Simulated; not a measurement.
# NaScTe2, PBE: a self-consistent calculation at fixed positions

Program: an electronic-structure code (development build), plane waves with its own PAW datasets. The cell is strained, with displaced atoms. It was generated, and needn't be a real material.

## Input

Lengths are in Å, energies in eV and positions fractional. Keys for the starting density, mixing and convergence are left out.

```yaml
crystal:
  lattice:
    - [4.1324, 0.009381, -0.001203]
    - [-2.058076, 3.566047, 0.008893]
    - [-2.065633, 1.202589, 7.435805]
  atoms:
    - { symbol: Na, position: [0.049274, 0.885868, 0.973731] }
    - { symbol: Sc, position: [0.540501, 0.551637, 0.476586] }
    - { symbol: Te, position: [0.260141, 0.68513, 0.728362] }
    - { symbol: Te, position: [0.699335, 0.275128, 0.284974] }
kpoints:
  mp_grid: { grid: [5, 5, 3], shift: [0.5, 0.0, 0.5] }
magnetization:
  spin_polarized: false
scf:
  occupations: { method: fermi_dirac }
  lower_state_search: "off"
hamiltonian:
  pseudopotentials: { kind: paw }
  xc: pbe
basis:
  ecutwfc: 420
```

## Result

- Free energy: -17585.8220 eV per cell, -4396.4555 eV per atom (its zero depends on the PAW datasets)
- Energy extrapolated to zero smearing: -17585.8208 eV per cell
- Valence electrons: 52
- k-points at the start of the run: 38
- Spin: not polarised

Electrons near each atom are the smooth valence density's integral over a sphere (radii in Å: Na 1.40, Sc 1.40, Te 1.40). The spheres may overlap, only waves up to 11 Å⁻¹ are summed, and the values aren't ionic charges.

| Atom | Electrons |
|---|---|
| Na 1 | 8.32 |
| Sc 2 | 9.63 |
| Te 3 | 14.25 |
| Te 4 | 14.36 |

Long-wave Fourier components of the smooth valence density, as its integral over the cell times exp(-iG·r), in electrons:

| h k l | d, Å | Re | Im |
|---|---|---|---|
| 0 0 1 | 7.432 | -6.56 | 0.21 |
| 0 0 2 | 3.716 | -7.03 | 6.22 |
| 1 0 0 | 3.539 | -4.26 | -0.85 |
| 1 -1 -1 | 3.526 | 8.56 | -5.42 |
| 0 1 0 | 3.523 | -7.39 | 6.16 |
| 1 0 -1 | 3.410 | -6.68 | -9.24 |
| 0 1 1 | 3.405 | -7.45 | 2.61 |
| 1 -1 0 | 3.397 | -8.12 | -5.55 |
| 1 0 1 | 3.017 | 31.8 | -0.02 |
| 1 -1 -2 | 3.010 | 20.1 | -6.77 |
| 0 1 -1 | 3.000 | 29.8 | 3.73 |
| 0 1 2 | 2.794 | 7.81 | 6.23 |
| 1 0 -2 | 2.791 | 9.09 | 1.18 |
| 1 -1 1 | 2.783 | -6.70 | -5.95 |

This state isn't known to be the ground state.
